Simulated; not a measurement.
# W2Y2Mn2O6, r2SCAN: a self-consistent calculation at fixed positions

Program: an electronic-structure code (development build), plane waves with its own PAW datasets. The cell is a stack of two films. It was generated, and needn't be a real material.

## Input

Lengths are in Å, energies in eV and positions fractional. Keys for the starting density, mixing and convergence are left out.

```yaml
crystal:
  lattice:
    - [3.244674, -0.055129, 0.001821]
    - [-1.338253, -2.913188, -0.008835]
    - [0.01045, 0.051406, 18.490969]
  atoms:
    - { symbol: W, position: [0.182193, 0.620323, 0.045466] }
    - { symbol: W, position: [0.71281, 0.092133, 0.13842] }
    - { symbol: "Y", position: [0.076627, 0.114196, 0.84973] }
    - { symbol: "Y", position: [0.076996, 0.195839, 0.4638] }
    - { symbol: Mn, position: [0.464721, 0.837249, 0.273193] }
    - { symbol: Mn, position: [0.817224, 0.4858, 0.654141] }
    - { symbol: O, position: [0.051364, 0.113017, 0.265276] }
    - { symbol: O, position: [0.050546, 0.143045, 0.658715] }
    - { symbol: O, position: [0.431397, 0.825778, 0.903869] }
    - { symbol: O, position: [0.792517, 0.537267, 0.543114] }
    - { symbol: O, position: [0.405742, 0.835692, 0.397516] }
    - { symbol: O, position: [0.766906, 0.445131, 0.787641] }
kpoints:
  mp_grid: { grid: [6, 6, 1], shift: [0.0, 0.0, 0.5] }
magnetization:
  spin_polarized: false
scf:
  occupations: { method: fermi_dirac }
  lower_state_search: "off"
hamiltonian:
  pseudopotentials: { kind: paw }
  xc: r2scan
basis:
  ecutwfc: 500
```

## Result

- Free energy: -39734.1122 eV per cell, -3311.1760 eV per atom (its zero depends on the PAW datasets)
- Energy extrapolated to zero smearing: -39733.9657 eV per cell
- Valence electrons: 116
- k-points at the start of the run: 20
- Spin: not polarised

Electrons near each atom are the smooth valence density's integral over a sphere (radii in Å: W 1.40, Y 1.40, Mn 1.40, O 0.95). The spheres may overlap, only waves up to 11 Å⁻¹ are summed, and the values aren't ionic charges.

| Atom | Electrons |
|---|---|
| W 1 | 12.34 |
| W 2 | 12.44 |
| Y 3 | 9.42 |
| Y 4 | 9.01 |
| Mn 5 | 15.09 |
| Mn 6 | 15.58 |
| O 7 | 5.73 |
| O 8 | 5.85 |
| O 9 | 5.77 |
| O 10 | 5.67 |
| O 11 | 5.70 |
| O 12 | 5.72 |

Long-wave Fourier components of the smooth valence density, as its integral over the cell times exp(-iG·r), in electrons:

| h k l | d, Å | Re | Im |
|---|---|---|---|
| 0 0 1 | 18.491 | -0.67 | -4.23 |
| 0 0 2 | 9.245 | -8.88 | -8.56 |
| 0 0 3 | 6.164 | 1.01 | 3.68 |
| 0 0 4 | 4.623 | -7.51 | -4.09 |
| 0 0 5 | 3.698 | -13.9 | -34.0 |
| 0 0 6 | 3.082 | 2.05 | 12.5 |
| 1 0 0 | 2.971 | 6.75 | 4.32 |
| 0 1 0 | 2.936 | 3.56 | 1.66 |
| 1 0 -1 | 2.934 | 6.13 | -24.0 |
| 1 0 1 | 2.933 | -16.3 | 9.11 |
| 0 1 -1 | 2.902 | -5.00 | 25.3 |
| 0 1 1 | 2.897 | 16.5 | -15.2 |
| 1 0 -2 | 2.830 | -13.1 | 2.60 |
| 1 0 2 | 2.828 | 24.2 | -19.4 |

This state isn't known to be the ground state.
